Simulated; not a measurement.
# MoN, r2SCANh: a self-consistent calculation at fixed positions

Program: an electronic-structure code (development build), plane waves with its own PAW datasets. The cell is a known structure type with other elements put in, at an estimated volume. It was generated, and needn't be a real material.

## Input

Lengths are in Å, energies in eV and positions fractional. Keys for the starting density, mixing and convergence are left out.

```yaml
crystal:
  lattice:
    - [0.0, 2.176839, 2.176839]
    - [2.176839, 0.0, 2.176839]
    - [2.176839, 2.176839, 0.0]
  atoms:
    - { symbol: Mo, position: [0.0, 0.0, 0.0], spin: 2.0 }
    - { symbol: "N", position: [0.5, 0.5, 0.5] }
kpoints:
  mp_grid: { grid: [4, 4, 4], shift: [0, 0, 0] }
magnetization:
  spin_polarized: true
scf:
  occupations: { method: fermi_dirac }
hamiltonian:
  pseudopotentials: { kind: paw }
  xc: r2scanh
basis:
  ecutwfc: 500
```

## Result

The hybrid ran on the mesh above. Its free energy and density were then corrected to a 7×7×7 mesh, by adding the change that an r2SCAN run showed between the two meshes.

- Free energy: -5351.8210 eV per cell, -2675.9105 eV per atom (its zero depends on the PAW datasets)
- Valence electrons: 19
- k-points at the start of the run: 8
- Spin: collinear
- Total spin moment of the cell: about 0.1 μB

Electrons near each atom are the smooth valence density's integral over a sphere (radii in Å: Mo 1.40, N 1.02). The spheres may overlap, only waves up to 11 Å⁻¹ are summed, and the values aren't ionic charges. The spin moments are the program's own, from other spheres that don't overlap.

| Atom | Electrons | Spin moment, μB |
|---|---|---|
| Mo 1 | 12.95 | 0.02 |
| N 2 | 5.10 | 0.02 |

Long-wave Fourier components of the smooth valence density, as the integral over the cell of the density times exp(-iG·r), in electrons:

| h k l | d, Å | Re | Im |
|---|---|---|---|
| 0 0 1 | 2.514 | 3.35 | 0.00 |
| 0 1 0 | 2.514 | 3.35 | 0.00 |
| 1 0 0 | 2.514 | 3.35 | 0.00 |
| 1 1 1 | 2.514 | 3.35 | 0.00 |
| 0 1 1 | 2.177 | 7.40 | 0.00 |
| 1 0 1 | 2.177 | 7.40 | 0.00 |
| 1 1 0 | 2.177 | 7.40 | 0.00 |
| 0 1 -1 | 1.539 | 3.49 | 0.00 |
| 1 0 -1 | 1.539 | 3.49 | 0.00 |
| 1 1 2 | 1.539 | 3.49 | 0.00 |
| 1 2 1 | 1.539 | 3.49 | 0.00 |
| 1 -1 0 | 1.539 | 3.49 | 0.00 |
| 2 1 1 | 1.539 | 3.49 | 0.00 |
| 0 1 2 | 1.313 | 0.72 | 0.00 |

This state isn't known to be the ground state. The atoms' spin moments are those before the correction to the finer mesh.
